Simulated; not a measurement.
# Rh3B2Ho, r2SCAN: a self-consistent calculation at fixed positions

Program: an electronic-structure code (development build), plane waves with its own PAW datasets. The cell is a known structure type with other elements put in, then strained and with its atoms displaced. It was generated, and needn't be a real material.

## Input

Lengths are in Å, energies in eV and positions fractional. Keys for the starting density, mixing and convergence are left out.

```yaml
crystal:
  lattice:
    - [5.325614, 0.004614, -0.024818]
    - [-2.658811, 4.604336, 0.004483]
    - [-0.013974, -0.005153, 2.999808]
  atoms:
    - { symbol: Rh, position: [0.011025, 0.520974, 0.520129] }
    - { symbol: Rh, position: [0.492168, 0.003641, 0.496378] }
    - { symbol: Rh, position: [0.494727, 0.506759, 0.520212] }
    - { symbol: B, position: [0.321493, 0.642533, 0.005247] }
    - { symbol: B, position: [0.696174, 0.352581, 0.998956] }
    - { symbol: Ho, position: [0.97512, 0.985538, 0.962525] }
kpoints:
  mp_grid: { grid: [4, 4, 6], shift: [0.5, 0.5, 0.0] }
magnetization:
  spin_polarized: false
scf:
  occupations: { method: fermi_dirac, width: 0.0263 }
  lower_state_search: standard
hamiltonian:
  pseudopotentials: { kind: paw }
  xc: r2scan
basis:
  ecutwfc: 500
```

## Result

- Free energy: -30890.5092 eV per cell, -5148.4182 eV per atom (its zero depends on the PAW datasets)
- Energy extrapolated to zero smearing: -30890.4816 eV per cell
- Valence electrons: 78
- k-points at the start of the run: 48
- Spin: not polarised

Electrons near each atom are the smooth valence density's integral over a sphere (radii in Å: Rh 1.40, B 1.15, Ho 1.40). The spheres may overlap, only waves up to 11 Å⁻¹ are summed, and the values aren't ionic charges.

| Atom | Electrons |
|---|---|
| Rh 1 | 17.04 |
| Rh 2 | 16.74 |
| Rh 3 | 16.91 |
| B 4 | 3.35 |
| B 5 | 3.16 |
| Ho 6 | 19.08 |

Long-wave Fourier components of the smooth valence density, as its integral over the cell times exp(-iG·r), in electrons:

| h k l | d, Å | Re | Im |
|---|---|---|---|
| 1 0 0 | 4.614 | 1.27 | 0.64 |
| 1 -1 0 | 4.607 | 1.02 | 0.46 |
| 0 1 0 | 4.607 | 0.57 | 3.60 |
| 0 0 1 | 3.000 | -16.1 | 5.64 |
| 2 -1 0 | 2.663 | 4.45 | 2.58 |
| 1 1 0 | 2.662 | 4.56 | 4.54 |
| 1 -2 0 | 2.658 | 4.72 | -0.76 |
| 1 0 -1 | 2.526 | 20.1 | 0.24 |
| 1 -1 -1 | 2.521 | 19.7 | -1.62 |
| 0 1 -1 | 2.518 | 19.5 | -0.58 |
| 0 1 1 | 2.510 | 18.6 | -0.06 |
| 1 -1 1 | 2.507 | 19.3 | 4.32 |
| 1 0 1 | 2.504 | 19.2 | 6.10 |
| 2 0 0 | 2.307 | 33.5 | 3.69 |

This state isn't known to be the ground state.
